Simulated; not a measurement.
# PN3, r2SCAN: a self-consistent calculation at fixed positions

Program: an electronic-structure code (development build), plane waves with its own PAW datasets. The cell is a known structure type with other elements put in, at an estimated volume. It was generated, and needn't be a real material.

## Input

Lengths are in Å, energies in eV and positions fractional. Keys for the starting density, mixing and convergence are left out.

```yaml
crystal:
  lattice:
    - [3.567122, 0.0, 0.0]
    - [0.0, 3.567122, 0.0]
    - [0.0, 0.0, 3.567122]
  atoms:
    - { symbol: P, position: [0.0, 0.0, 0.0] }
    - { symbol: "N", position: [0.0, 0.5, 0.5] }
    - { symbol: "N", position: [0.5, 0.0, 0.5] }
    - { symbol: "N", position: [0.5, 0.5, 0.0] }
kpoints:
  mp_grid: { grid: [5, 5, 5], shift: [0.0, 0.0, 0.0] }
magnetization:
  spin_polarized: false
scf:
  occupations: { method: cold, width: 0.0359 }
  lower_state_search: "off"
hamiltonian:
  pseudopotentials: { kind: paw }
  xc: r2scan
basis:
  ecutwfc: 500
```

## Result

- Free energy: -1898.9451 eV per cell, -474.7363 eV per atom (its zero depends on the PAW datasets)
- Energy extrapolated to zero smearing: -1898.9449 eV per cell
- Valence electrons: 20
- k-points at the start of the run: 10
- Spin: not polarised

Electrons near each atom are the smooth valence density's integral over a sphere (radii in Å: P 1.39, N 1.02). The spheres may overlap, only waves up to 11 Å⁻¹ are summed, and the values aren't ionic charges.

| Atom | Electrons |
|---|---|
| P 1 | 3.74 |
| N 2 | 4.22 |
| N 3 | 4.22 |
| N 4 | 4.22 |

Long-wave Fourier components of the smooth valence density, as its integral over the cell times exp(-iG·r), in electrons:

| h k l | d, Å | Re | Im |
|---|---|---|---|
| 0 0 1 | 3.567 | -1.48 | 0.00 |
| 0 1 0 | 3.567 | -1.48 | 0.00 |
| 1 0 0 | 3.567 | -1.48 | 0.00 |
| 0 1 1 | 2.522 | -1.83 | 0.00 |
| 0 1 -1 | 2.522 | -1.83 | 0.00 |
| 1 0 1 | 2.522 | -1.83 | 0.00 |
| 1 0 -1 | 2.522 | -1.83 | 0.00 |
| 1 1 0 | 2.522 | -1.83 | 0.00 |
| 1 -1 0 | 2.522 | -1.83 | 0.00 |
| 1 1 1 | 2.059 | 6.33 | 0.00 |
| 1 1 -1 | 2.059 | 6.33 | 0.00 |
| 1 -1 1 | 2.059 | 6.33 | 0.00 |
| 1 -1 -1 | 2.059 | 6.33 | 0.00 |
| 0 0 2 | 1.784 | 4.55 | 0.00 |

This state isn't known to be the ground state.
